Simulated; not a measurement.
# Sn2ZnSr6, r2SCAN: a self-consistent calculation at fixed positions

Program: an electronic-structure code (development build), plane waves with its own PAW datasets. The cell is a known structure type with other elements put in, then strained and with its atoms displaced. It was generated, and needn't be a real material.

## Input

Lengths are in Å, energies in eV and positions fractional. Keys for the starting density, mixing and convergence are left out.

```yaml
crystal:
  lattice:
    - [0.008202, 5.911419, -0.014743]
    - [5.354445, -2.948159, 0.030712]
    - [1.348155, 0.026806, -9.740305]
  atoms:
    - { symbol: Sn, position: [0.141743, 0.297017, 0.748561] }
    - { symbol: Sn, position: [0.853703, 0.716238, 0.251279] }
    - { symbol: Zn, position: [0.002866, 0.004027, 0.004774] }
    - { symbol: Sr, position: [0.468596, 0.93661, 0.723567] }
    - { symbol: Sr, position: [0.534283, 0.065528, 0.278924] }
    - { symbol: Sr, position: [0.294245, 0.582625, 0.073797] }
    - { symbol: Sr, position: [0.706951, 0.413516, 0.928649] }
    - { symbol: Sr, position: [0.17813, 0.353435, 0.401871] }
    - { symbol: Sr, position: [0.836245, 0.651167, 0.592419] }
kpoints:
  mp_grid: { grid: [4, 4, 2], shift: [0.0, 0.5, 0.0] }
magnetization:
  spin_polarized: false
scf:
  occupations: { method: fermi_dirac }
  lower_state_search: "off"
hamiltonian:
  pseudopotentials: { kind: paw }
  xc: r2scan
basis:
  ecutwfc: 500
```

## Result

- Free energy: -36735.5494 eV per cell, -4081.7277 eV per atom (its zero depends on the PAW datasets)
- Energy extrapolated to zero smearing: -36735.4331 eV per cell
- Valence electrons: 100
- k-points at the start of the run: 16
- Spin: not polarised

Electrons near each atom are the smooth valence density's integral over a sphere (radii in Å: Sn 1.40, Zn 1.40, Sr 1.40). The spheres may overlap, only waves up to 11 Å⁻¹ are summed, and the values aren't ionic charges.

| Atom | Electrons |
|---|---|
| Sn 1 | 12.27 |
| Sn 2 | 12.29 |
| Zn 3 | 11.12 |
| Sr 4 | 8.03 |
| Sr 5 | 8.04 |
| Sr 6 | 8.09 |
| Sr 7 | 8.08 |
| Sr 8 | 8.03 |
| Sr 9 | 8.03 |

Long-wave Fourier components of the smooth valence density, as its integral over the cell times exp(-iG·r), in electrons:

| h k l | d, Å | Re | Im |
|---|---|---|---|
| 0 0 1 | 9.746 | 9.50 | -0.72 |
| 0 1 0 | 5.311 | -3.03 | -0.15 |
| 1 0 0 | 5.170 | 13.4 | -0.17 |
| 1 -1 0 | 5.161 | 12.6 | 0.76 |
| 0 1 1 | 4.948 | 17.3 | -1.40 |
| 0 0 2 | 4.873 | -11.4 | -0.39 |
| 1 0 1 | 4.704 | 11.4 | 0.12 |
| 1 -1 -1 | 4.679 | 12.1 | 2.03 |
| 1 -1 1 | 4.452 | -2.76 | -1.29 |
| 1 0 -1 | 4.442 | -3.67 | -0.20 |
| 0 1 -1 | 4.423 | -8.32 | 0.26 |
| 0 1 2 | 3.855 | 10.3 | -0.67 |
| 1 0 2 | 3.675 | 7.34 | -1.06 |
| 1 -1 -2 | 3.654 | 7.72 | -0.64 |

This state isn't known to be the ground state.
